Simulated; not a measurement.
# NiSe4Cr2, a composed functional: a self-consistent calculation at fixed positions

Program: an electronic-structure code (development build), plane waves with its own PAW datasets. The cell is a crystal's, with a point defect. It was generated, and needn't be a real material.

## Input

Lengths are in Å, energies in eV and positions fractional. Keys for the starting density, mixing and convergence are left out.

```yaml
crystal:
  lattice:
    - [-0.053996, 3.704154, 0.039381]
    - [6.417916, -0.093783, -0.002134]
    - [-3.123673, 1.833231, -5.955032]
  atoms:
    - { symbol: Ni, position: [0.508324, 0.464671, 0.002868] }
    - { symbol: Se, position: [0.216425, 0.780651, 0.527052] }
    - { symbol: Cr, position: [0.776564, 0.249918, 0.457441] }
    - { symbol: Se, position: [0.90778, 0.492539, 0.245075] }
    - { symbol: Se, position: [0.124637, 0.480108, 0.731575] }
    - { symbol: Se, position: [0.331721, 0.972603, 0.264222] }
    - { symbol: Cr, position: [0.601913, 0.065163, 0.767187] }
kpoints:
  mp_grid: { grid: [5, 3, 3], shift: [0.0, 0.0, 0.0] }
magnetization:
  spin_polarized: false
scf:
  occupations: { method: fermi_dirac }
  lower_state_search: "off"
hamiltonian:
  pseudopotentials: { kind: paw }
  xc: { exchange: rpbe, correlation: pbe }
basis:
  ecutwfc: 420
```

## Result

- Free energy: -34506.3826 eV per cell, -4929.4832 eV per atom (its zero depends on the PAW datasets)
- Energy extrapolated to zero smearing: -34506.1829 eV per cell
- Valence electrons: 110
- k-points at the start of the run: 23
- Spin: not polarised

Electrons near each atom are the smooth valence density's integral over a sphere (radii in Å: Ni 1.38, Se 1.40, Cr 1.40). The spheres may overlap, only waves up to 11 Å⁻¹ are summed, and the values aren't ionic charges.

| Atom | Electrons |
|---|---|
| Ni 1 | 17.62 |
| Se 2 | 15.06 |
| Cr 3 | 13.31 |
| Se 4 | 15.09 |
| Se 5 | 15.00 |
| Se 6 | 15.02 |
| Cr 7 | 13.01 |

Long-wave Fourier components of the smooth valence density, as its integral over the cell times exp(-iG·r), in electrons:

| h k l | d, Å | Re | Im |
|---|---|---|---|
| 0 0 1 | 5.975 | -10.6 | -3.19 |
| 0 1 0 | 5.696 | -16.3 | -7.00 |
| 0 1 -1 | 5.608 | -20.3 | -4.17 |
| 1 0 0 | 3.558 | -5.94 | -6.81 |
| 1 0 1 | 3.515 | -16.5 | 1.45 |
| 0 1 1 | 3.413 | -13.2 | -6.69 |
| 0 1 -2 | 3.356 | -18.1 | -4.17 |
| 1 -1 1 | 3.247 | 8.79 | -0.23 |
| 0 2 -1 | 3.207 | 22.5 | 4.36 |
| 1 1 0 | 3.167 | 7.97 | -0.88 |
| 0 0 2 | 2.987 | -9.31 | 1.22 |
| 1 -1 0 | 2.887 | -36.9 | -9.43 |
| 0 2 0 | 2.848 | 29.7 | 10.2 |
| 1 -1 2 | 2.820 | 26.6 | -5.61 |

This state isn't known to be the ground state.
